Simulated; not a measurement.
# Tl6S8, r2SCAN: a self-consistent calculation at fixed positions

Program: an electronic-structure code (development build), plane waves with its own PAW datasets. The cell is a known structure type with other elements put in, then strained and with its atoms displaced. It was generated, and needn't be a real material.

## Input

Lengths are in Å, energies in eV and positions fractional. Keys for the starting density, mixing and convergence are left out.

```yaml
crystal:
  lattice:
    - [10.00726, -0.175758, 0.293718]
    - [-5.155841, 9.350099, -0.076125]
    - [0.106379, 0.029582, 3.623077]
  atoms:
    - { symbol: Tl, position: [0.463851, 0.11206, 0.228424] }
    - { symbol: Tl, position: [0.361969, 0.484594, 0.824141] }
    - { symbol: Tl, position: [0.871775, 0.362567, 0.272785] }
    - { symbol: Tl, position: [0.51465, 0.870401, 0.705586] }
    - { symbol: Tl, position: [0.600711, 0.528076, 0.235832] }
    - { symbol: Tl, position: [0.125715, 0.648942, 0.813541] }
    - { symbol: S, position: [0.337104, 0.289706, 0.339414] }
    - { symbol: S, position: [0.11588, 0.345697, 0.761635] }
    - { symbol: S, position: [0.718943, 0.07304, 0.317978] }
    - { symbol: S, position: [0.645158, 0.688234, 0.81697] }
    - { symbol: S, position: [0.946064, 0.60822, 0.245179] }
    - { symbol: S, position: [0.283821, 0.936714, 0.792466] }
    - { symbol: S, position: [0.329038, 0.665438, 0.236357] }
    - { symbol: S, position: [0.646852, 0.3592, 0.762567] }
kpoints:
  mp_grid: { grid: [2, 2, 5], shift: [0.5, 0.5, 0.5] }
magnetization:
  spin_polarized: false
scf:
  occupations: { method: fermi_dirac }
  lower_state_search: "off"
hamiltonian:
  pseudopotentials: { kind: paw }
  xc: r2scan
basis:
  ecutwfc: 500
```

## Result

- Free energy: -75991.7808 eV per cell, -5427.9843 eV per atom (its zero depends on the PAW datasets)
- Energy extrapolated to zero smearing: -75991.7153 eV per cell
- Valence electrons: 126
- k-points at the start of the run: 10
- Spin: not polarised

Electrons near each atom are the smooth valence density's integral over a sphere (radii in Å: Tl 1.40, S 1.32). The spheres may overlap, only waves up to 11 Å⁻¹ are summed, and the values aren't ionic charges.

| Atom | Electrons |
|---|---|
| Tl 1 | 11.28 |
| Tl 2 | 11.69 |
| Tl 3 | 11.35 |
| Tl 4 | 11.36 |
| Tl 5 | 11.66 |
| Tl 6 | 11.55 |
| S 7 | 5.27 |
| S 8 | 5.39 |
| S 9 | 5.21 |
| S 10 | 5.58 |
| S 11 | 5.64 |
| S 12 | 5.35 |
| S 13 | 5.46 |
| S 14 | 5.31 |

Long-wave Fourier components of the smooth valence density, as its integral over the cell times exp(-iG·r), in electrons:

| h k l | d, Å | Re | Im |
|---|---|---|---|
| 0 1 0 | 9.257 | -28.2 | 1.14 |
| 1 -1 0 | 8.922 | -21.1 | 1.71 |
| 1 0 0 | 8.667 | -28.9 | -6.09 |
| 1 -2 0 | 5.334 | -8.95 | 1.49 |
| 1 1 0 | 5.171 | -4.26 | -1.48 |
| 2 -1 0 | 4.995 | -11.6 | -0.93 |
| 0 2 0 | 4.628 | 10.4 | -1.95 |
| 2 -2 0 | 4.461 | 12.3 | 6.07 |
| 2 0 0 | 4.333 | 8.25 | 0.36 |
| 0 0 1 | 3.618 | 5.31 | -1.18 |
| 1 -3 0 | 3.512 | 19.7 | -2.00 |
| 2 -3 0 | 3.455 | -21.9 | -7.85 |
| 1 2 0 | 3.433 | -15.7 | 1.45 |
| 1 0 1 | 3.412 | 16.9 | -5.53 |

This state isn't known to be the ground state.
